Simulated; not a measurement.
# Mo6Se8, PBE: a self-consistent calculation at fixed positions

Program: an electronic-structure code (development build), plane waves with its own PAW datasets. The cell matches entry 1539630 of the Crystallography Open Database, at 1.008 times its volume per atom.

## Input

Lengths are in Å, energies in eV and positions fractional. Keys for the starting density, mixing and convergence are left out.

```yaml
crystal:
  lattice:
    - [4.784743, 2.762469, 3.746256]
    - [-4.784743, 2.762469, 3.746256]
    - [0.0, -5.524947, 3.746256]
  atoms:
    - { symbol: Mo, position: [0.223, 0.4129, 0.5461] }
    - { symbol: Mo, position: [0.5461, 0.223, 0.4129] }
    - { symbol: Mo, position: [0.4129, 0.5461, 0.223] }
    - { symbol: Mo, position: [0.777, 0.5871, 0.4539] }
    - { symbol: Mo, position: [0.4539, 0.777, 0.5871] }
    - { symbol: Mo, position: [0.5871, 0.4539, 0.777] }
    - { symbol: Se, position: [0.3792, 0.1274, 0.7447] }
    - { symbol: Se, position: [0.7447, 0.3792, 0.1274] }
    - { symbol: Se, position: [0.1274, 0.7447, 0.3792] }
    - { symbol: Se, position: [0.6208, 0.8726, 0.2553] }
    - { symbol: Se, position: [0.2553, 0.6208, 0.8726] }
    - { symbol: Se, position: [0.8726, 0.2553, 0.6208] }
    - { symbol: Se, position: [0.2137, 0.2137, 0.2137] }
    - { symbol: Se, position: [0.7863, 0.7863, 0.7863] }
kpoints:
  mp_grid: { grid: [3, 3, 3], shift: [0.5, 0.5, 0.5] }
magnetization:
  spin_polarized: false
scf:
  occupations: { method: fermi_dirac }
  lower_state_search: "off"
hamiltonian:
  pseudopotentials: { kind: paw }
  xc: pbe
basis:
  ecutwfc: 420
```

## Result

- Free energy: -73496.2381 eV per cell, -5249.7313 eV per atom (its zero depends on the PAW datasets)
- Energy extrapolated to zero smearing: -73496.0590 eV per cell
- Valence electrons: 212
- k-points at the start of the run: 6
- Spin: not polarised

Electrons near each atom are the smooth valence density's integral over a sphere (radii in Å: Mo 1.40, Se 1.40). The spheres may overlap, only waves up to 11 Å⁻¹ are summed, and the values aren't ionic charges.

| Atom | Electrons |
|---|---|
| Mo 1 | 12.88 |
| Mo 2 | 12.88 |
| Mo 3 | 12.88 |
| Mo 4 | 12.88 |
| Mo 5 | 12.88 |
| Mo 6 | 12.88 |
| Se 7 | 15.18 |
| Se 8 | 15.18 |
| Se 9 | 15.18 |
| Se 10 | 15.18 |
| Se 11 | 15.18 |
| Se 12 | 15.18 |
| Se 13 | 15.11 |
| Se 14 | 15.11 |

Long-wave Fourier components of the smooth valence density, as its integral over the cell times exp(-iG·r), in electrons:

| h k l | d, Å | Re | Im |
|---|---|---|---|
| 0 0 1 | 6.670 | -35.4 | 0.00 |
| 0 1 0 | 6.670 | -35.4 | 0.00 |
| 1 0 0 | 6.670 | -35.4 | 0.00 |
| 0 1 -1 | 4.785 | 1.91 | 0.00 |
| 1 0 -1 | 4.785 | 1.91 | 0.00 |
| 1 -1 0 | 4.785 | 1.91 | 0.00 |
| 1 0 1 | 4.651 | -3.89 | 0.00 |
| 1 1 0 | 4.651 | -3.89 | 0.00 |
| 0 1 1 | 4.651 | -3.89 | 0.00 |
| 1 1 -1 | 3.888 | 9.99 | 0.00 |
| 1 -1 1 | 3.888 | 9.99 | 0.00 |
| 1 -1 -1 | 3.888 | 9.99 | 0.00 |
| 1 1 1 | 3.746 | 6.89 | 0.00 |
| 0 0 2 | 3.335 | -37.3 | 0.00 |

This state isn't known to be the ground state.
